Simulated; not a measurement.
# Ho10Ir6, PBE: a self-consistent calculation at fixed positions

Program: an electronic-structure code (development build), plane waves with its own PAW datasets. The cell is a known structure type with other elements put in, then strained and with its atoms displaced. It was generated, and needn't be a real material.

## Input

Lengths are in Å, energies in eV and positions fractional. Keys for the starting density, mixing and convergence are left out.

```yaml
crystal:
  lattice:
    - [8.371389, 0.174368, 0.052292]
    - [-4.034687, 6.906981, -0.276518]
    - [0.040911, -0.226179, 6.172102]
  atoms:
    - { symbol: Ho, position: [0.348977, 0.676994, 0.014833] }
    - { symbol: Ho, position: [0.649388, 0.323727, 0.509412] }
    - { symbol: Ho, position: [0.652906, 0.336329, 0.999496] }
    - { symbol: Ho, position: [0.313124, 0.656585, 0.488272] }
    - { symbol: Ir, position: [0.606448, 0.013583, 0.232577] }
    - { symbol: Ir, position: [0.615672, 0.602095, 0.75631] }
    - { symbol: Ir, position: [0.005584, 0.59829, 0.235263] }
    - { symbol: Ir, position: [0.398806, 0.994126, 0.737467] }
    - { symbol: Ir, position: [0.400139, 0.402956, 0.250075] }
    - { symbol: Ir, position: [0.005635, 0.411035, 0.778858] }
    - { symbol: Ho, position: [0.259875, 0.999989, 0.248938] }
    - { symbol: Ho, position: [0.228559, 0.222998, 0.762759] }
    - { symbol: Ho, position: [0.022148, 0.258107, 0.257725] }
    - { symbol: Ho, position: [0.749427, 0.999065, 0.741965] }
    - { symbol: Ho, position: [0.754357, 0.740355, 0.2423] }
    - { symbol: Ho, position: [0.987715, 0.75295, 0.761992] }
kpoints:
  mp_grid: { grid: [3, 3, 3], shift: [0.5, 0.0, 0.5] }
magnetization:
  spin_polarized: false
scf:
  occupations: { method: fermi_dirac }
  lower_state_search: "off"
hamiltonian:
  pseudopotentials: { kind: paw }
  xc: pbe
basis:
  ecutwfc: 420
```

## Result

- Free energy: -184790.3877 eV per cell, -11549.3992 eV per atom (its zero depends on the PAW datasets)
- Energy extrapolated to zero smearing: -184787.1524 eV per cell
- Valence electrons: 312
- k-points at the start of the run: 14
- Spin: not polarised

Electrons near each atom are the smooth valence density's integral over a sphere (radii in Å: Ho 1.40, Ir 1.40). The spheres may overlap, only waves up to 11 Å⁻¹ are summed, and the values aren't ionic charges.

| Atom | Electrons |
|---|---|
| Ho 1 | 19.18 |
| Ho 2 | 19.18 |
| Ho 3 | 19.20 |
| Ho 4 | 19.18 |
| Ir 5 | 15.97 |
| Ir 6 | 16.00 |
| Ir 7 | 15.97 |
| Ir 8 | 15.99 |
| Ir 9 | 16.03 |
| Ir 10 | 15.91 |
| Ho 11 | 19.07 |
| Ho 12 | 19.01 |
| Ho 13 | 19.04 |
| Ho 14 | 19.02 |
| Ho 15 | 19.03 |
| Ho 16 | 19.06 |

Long-wave Fourier components of the smooth valence density, as its integral over the cell times exp(-iG·r), in electrons:

| h k l | d, Å | Re | Im |
|---|---|---|---|
| 1 0 0 | 7.315 | -18.8 | -2.55 |
| 1 -1 0 | 7.042 | -16.1 | -5.08 |
| 0 1 0 | 6.976 | -17.7 | 0.37 |
| 0 0 1 | 6.160 | 7.19 | -2.18 |
| 0 1 -1 | 4.793 | -3.38 | -3.20 |
| 1 0 -1 | 4.770 | 8.48 | -1.46 |
| 1 -1 1 | 4.754 | 5.60 | 1.73 |
| 1 0 1 | 4.655 | -7.21 | 6.75 |
| 1 -1 -1 | 4.526 | -2.21 | -3.20 |
| 0 1 1 | 4.459 | -2.40 | 8.73 |
| 2 -1 0 | 4.183 | 9.59 | 10.9 |
| 1 1 0 | 4.141 | -6.59 | 0.89 |
| 1 -2 0 | 3.992 | -1.15 | 0.82 |
| 2 0 0 | 3.657 | -21.5 | -9.27 |

This state isn't known to be the ground state.
